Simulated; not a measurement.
# Ir4Sm6Si4, PBE: a self-consistent calculation at fixed positions

Program: an electronic-structure code (development build), plane waves with its own PAW datasets. The cell is strained, with displaced atoms. It was generated, and needn't be a real material.

## Input

Lengths are in Å, energies in eV and positions fractional. Keys for the starting density, mixing and convergence are left out.

```yaml
crystal:
  lattice:
    - [4.235688, 0.05377, -0.109507]
    - [2.048329, -5.478412, -0.021314]
    - [0.354839, 0.083813, -13.414771]
  atoms:
    - { symbol: Ir, position: [0.857812, 0.37961, 0.746285] }
    - { symbol: Ir, position: [0.198199, 0.621304, 0.247793] }
    - { symbol: Sm, position: [0.537101, 0.973761, 0.766506] }
    - { symbol: Sm, position: [0.468285, 0.071683, 0.265411] }
    - { symbol: Si, position: [0.889096, 0.117921, 0.903162] }
    - { symbol: Si, position: [0.993414, 0.896453, 0.398666] }
    - { symbol: Si, position: [0.077395, 0.864338, 0.105422] }
    - { symbol: Si, position: [0.949672, 0.123779, 0.581421] }
    - { symbol: Ir, position: [0.434516, 0.070846, 0.014383] }
    - { symbol: Ir, position: [0.510607, 0.003059, 0.49312] }
    - { symbol: Sm, position: [0.275809, 0.503886, 0.913722] }
    - { symbol: Sm, position: [0.749831, 0.430072, 0.382523] }
    - { symbol: Sm, position: [0.770038, 0.483018, 0.107218] }
    - { symbol: Sm, position: [0.262342, 0.51342, 0.609279] }
kpoints:
  mp_grid: { grid: [5, 3, 2], shift: [0.5, 0.5, 0.0] }
magnetization:
  spin_polarized: false
scf:
  occupations: { method: fermi_dirac }
  lower_state_search: "off"
hamiltonian:
  pseudopotentials: { kind: paw }
  xc: pbe
basis:
  ecutwfc: 420
```

## Result

- Free energy: -99734.6952 eV per cell, -7123.9068 eV per atom (its zero depends on the PAW datasets)
- Energy extrapolated to zero smearing: -99732.5058 eV per cell
- Valence electrons: 180
- k-points at the start of the run: 16
- Spin: not polarised

Electrons near each atom are the smooth valence density's integral over a sphere (radii in Å: Ir 1.40, Sm 1.40, Si 1.40). The spheres may overlap, only waves up to 11 Å⁻¹ are summed, and the values aren't ionic charges.

| Atom | Electrons |
|---|---|
| Ir 1 | 15.96 |
| Ir 2 | 16.10 |
| Sm 3 | 13.71 |
| Sm 4 | 13.77 |
| Si 5 | 3.50 |
| Si 6 | 3.70 |
| Si 7 | 3.52 |
| Si 8 | 3.44 |
| Ir 9 | 15.93 |
| Ir 10 | 16.04 |
| Sm 11 | 13.81 |
| Sm 12 | 13.76 |
| Sm 13 | 13.77 |
| Sm 14 | 13.74 |

Long-wave Fourier components of the smooth valence density, as its integral over the cell times exp(-iG·r), in electrons:

| h k l | d, Å | Re | Im |
|---|---|---|---|
| 0 0 1 | 13.400 | 1.58 | -5.05 |
| 0 0 2 | 6.700 | -9.42 | 2.13 |
| 0 1 0 | 5.504 | -11.3 | -15.6 |
| 0 1 -1 | 5.111 | -14.1 | -1.87 |
| 0 1 1 | 5.071 | 6.23 | -1.90 |
| 0 0 3 | 4.467 | 5.73 | -2.81 |
| 0 1 -2 | 4.277 | 9.21 | -10.2 |
| 0 1 2 | 4.229 | 17.5 | 2.70 |
| 1 0 0 | 3.982 | -27.6 | -4.74 |
| 1 1 0 | 3.916 | -24.7 | 5.55 |
| 1 0 1 | 3.874 | -1.17 | -3.67 |
| 1 1 1 | 3.805 | -1.23 | -4.17 |
| 1 0 -1 | 3.763 | 2.13 | -9.00 |
| 1 1 -1 | 3.715 | -4.43 | 3.24 |

This state isn't known to be the ground state.
